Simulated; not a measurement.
# TiSe2Ho, a composed functional: a self-consistent calculation at fixed positions

Program: an electronic-structure code (development build), plane waves with its own PAW datasets. The cell is a known structure type with other elements put in, at an estimated volume. It was generated, and needn't be a real material.

## Input

Lengths are in Å, energies in eV and positions fractional. Keys for the starting density, mixing and convergence are left out.

```yaml
crystal:
  lattice:
    - [1.932196, 3.346659, 0.0]
    - [-1.932196, 3.346659, 0.0]
    - [0.0, 0.0, 6.913117]
  atoms:
    - { symbol: Ti, position: [0.0, 0.0, 0.0] }
    - { symbol: Se, position: [0.33333, 0.33334, 0.238] }
    - { symbol: Se, position: [0.66667, 0.66666, 0.762] }
    - { symbol: Ho, position: [0.0, 0.0, 0.5] }
kpoints:
  mp_grid: { grid: [5, 5, 3], shift: [0.0, 0.0, 0.0] }
magnetization:
  spin_polarized: false
scf:
  occupations: { method: fermi_dirac }
  lower_state_search: "off"
hamiltonian:
  pseudopotentials: { kind: paw }
  xc:
    exchange: { pbe: { weight: 1.0, kappa: 0.909, mu: 0.27 } }
    correlation: pbe
basis:
  ecutwfc: 420
```

## Result

- Free energy: -24896.5428 eV per cell, -6224.1357 eV per atom (its zero depends on the PAW datasets)
- Energy extrapolated to zero smearing: -24896.1789 eV per cell
- Valence electrons: 65
- k-points at the start of the run: 12
- Spin: not polarised

Electrons near each atom are the smooth valence density's integral over a sphere (radii in Å: Ti 1.40, Se 1.40, Ho 1.40). The spheres may overlap, only waves up to 11 Å⁻¹ are summed, and the values aren't ionic charges.

| Atom | Electrons |
|---|---|
| Ti 1 | 10.62 |
| Se 2 | 15.18 |
| Se 3 | 15.18 |
| Ho 4 | 19.06 |

Long-wave Fourier components of the smooth valence density, as its integral over the cell times exp(-iG·r), in electrons:

| h k l | d, Å | Re | Im |
|---|---|---|---|
| 0 0 1 | 6.913 | -6.04 | 0.00 |
| 0 0 2 | 3.457 | -0.72 | 0.00 |
| 1 1 0 | 3.347 | 10.9 | 0.00 |
| 0 1 0 | 3.347 | 10.9 | 0.00 |
| 1 0 0 | 3.347 | 10.9 | 0.00 |
| 0 1 1 | 3.012 | -26.1 | 0.00 |
| 0 1 -1 | 3.012 | 11.7 | 0.00 |
| 1 1 1 | 3.012 | 11.7 | 0.00 |
| 1 1 -1 | 3.012 | -26.1 | 0.00 |
| 1 0 1 | 3.012 | -26.1 | 0.00 |
| 1 0 -1 | 3.012 | 11.7 | 0.00 |
| 0 1 2 | 2.404 | 24.2 | 0.00 |
| 0 1 -2 | 2.404 | 28.8 | 0.00 |
| 1 1 2 | 2.404 | 28.8 | 0.00 |

This state isn't known to be the ground state.
